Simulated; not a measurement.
# ScMn4Hf8, PBE: a self-consistent calculation at fixed positions

Program: an electronic-structure code (development build), plane waves with its own PAW datasets. The cell is a slab in vacuum. It was generated, and needn't be a real material.

## Input

Lengths are in Å, energies in eV and positions fractional. Keys for the starting density, mixing and convergence are left out.

```yaml
crystal:
  lattice:
    - [5.521767, 0.0, 0.0]
    - [2.76886, -6.731989, 0.0]
    - [0.0, 0.0, 23.21592075]
  atoms:
    - { symbol: Sc, position: [0.111787, 0.014149, 0.42970966] }
    - { symbol: Mn, position: [0.108255, 0.496649, 0.42751316] }
    - { symbol: Mn, position: [0.871358, 0.993098, 0.58360897] }
    - { symbol: Mn, position: [0.612178, 0.49832, 0.43278319] }
    - { symbol: Mn, position: [0.364469, 0.992133, 0.58102259] }
    - { symbol: Hf, position: [0.767719, 0.773858, 0.3678884] }
    - { symbol: Hf, position: [0.7637, 0.774531, 0.48962389] }
    - { symbol: Hf, position: [0.520563, 0.228603, 0.49241423] }
    - { symbol: Hf, position: [0.517876, 0.219953, 0.36612806] }
    - { symbol: Hf, position: [0.95666, 0.322715, 0.53226423] }
    - { symbol: Hf, position: [0.45274, 0.334665, 0.62986961] }
    - { symbol: Hf, position: [0.783174, 0.659367, 0.63387194] }
    - { symbol: Hf, position: [0.282417, 0.663979, 0.53142485] }
kpoints:
  mp_grid: { grid: [4, 3, 1], shift: [0.5, 0.5, 0.0] }
magnetization:
  spin_polarized: false
scf:
  occupations: { method: cold, width: 0.0831 }
  lower_state_search: "off"
hamiltonian:
  pseudopotentials: { kind: paw }
  xc: pbe
efield:
  axis: 3
  dipole_correction: true
  amplitude: 0.22
basis:
  ecutwfc: 420
```

## Result

- Free energy: -143488.7823 eV per cell, -11037.5986 eV per atom (its zero depends on the PAW datasets)
- Energy extrapolated to zero smearing: -143488.7805 eV per cell
- Valence electrons: 279
- k-points at the start of the run: 6
- Spin: not polarised

Electrons near each atom are the smooth valence density's integral over a sphere (radii in Å: Sc 1.40, Mn 1.40, Hf 1.40). The spheres may overlap, only waves up to 11 Å⁻¹ are summed, and the values aren't ionic charges.

| Atom | Electrons |
|---|---|
| Sc 1 | 9.30 |
| Mn 2 | 14.55 |
| Mn 3 | 14.35 |
| Mn 4 | 14.50 |
| Mn 5 | 14.31 |
| Hf 6 | 23.92 |
| Hf 7 | 24.09 |
| Hf 8 | 24.10 |
| Hf 9 | 23.87 |
| Hf 10 | 23.89 |
| Hf 11 | 23.71 |
| Hf 12 | 23.68 |
| Hf 13 | 23.91 |

Long-wave Fourier components of the smooth valence density, as its integral over the cell times exp(-iG·r), in electrons:

| h k l | d, Å | Re | Im |
|---|---|---|---|
| 0 0 1 | 23.216 | -234 | 4.43 |
| 0 0 2 | 11.608 | 127 | -8.47 |
| 0 0 3 | 7.739 | -20.7 | 11.3 |
| 0 1 0 | 6.732 | -22.9 | -1.34 |
| 0 1 1 | 6.466 | 18.5 | -5.99 |
| 0 1 -1 | 6.466 | 19.5 | 8.84 |
| 0 1 2 | 5.824 | -10.3 | 2.44 |
| 0 1 -2 | 5.824 | -10.2 | -5.49 |
| 0 0 4 | 5.804 | -33.1 | -12.2 |
| 1 1 0 | 5.111 | -36.9 | 47.4 |
| 1 0 0 | 5.107 | -31.8 | 42.9 |
| 0 1 3 | 5.079 | 4.58 | 12.6 |
| 0 1 -3 | 5.079 | 1.47 | -9.98 |
| 1 1 1 | 4.991 | 37.5 | -26.5 |

This state isn't known to be the ground state.
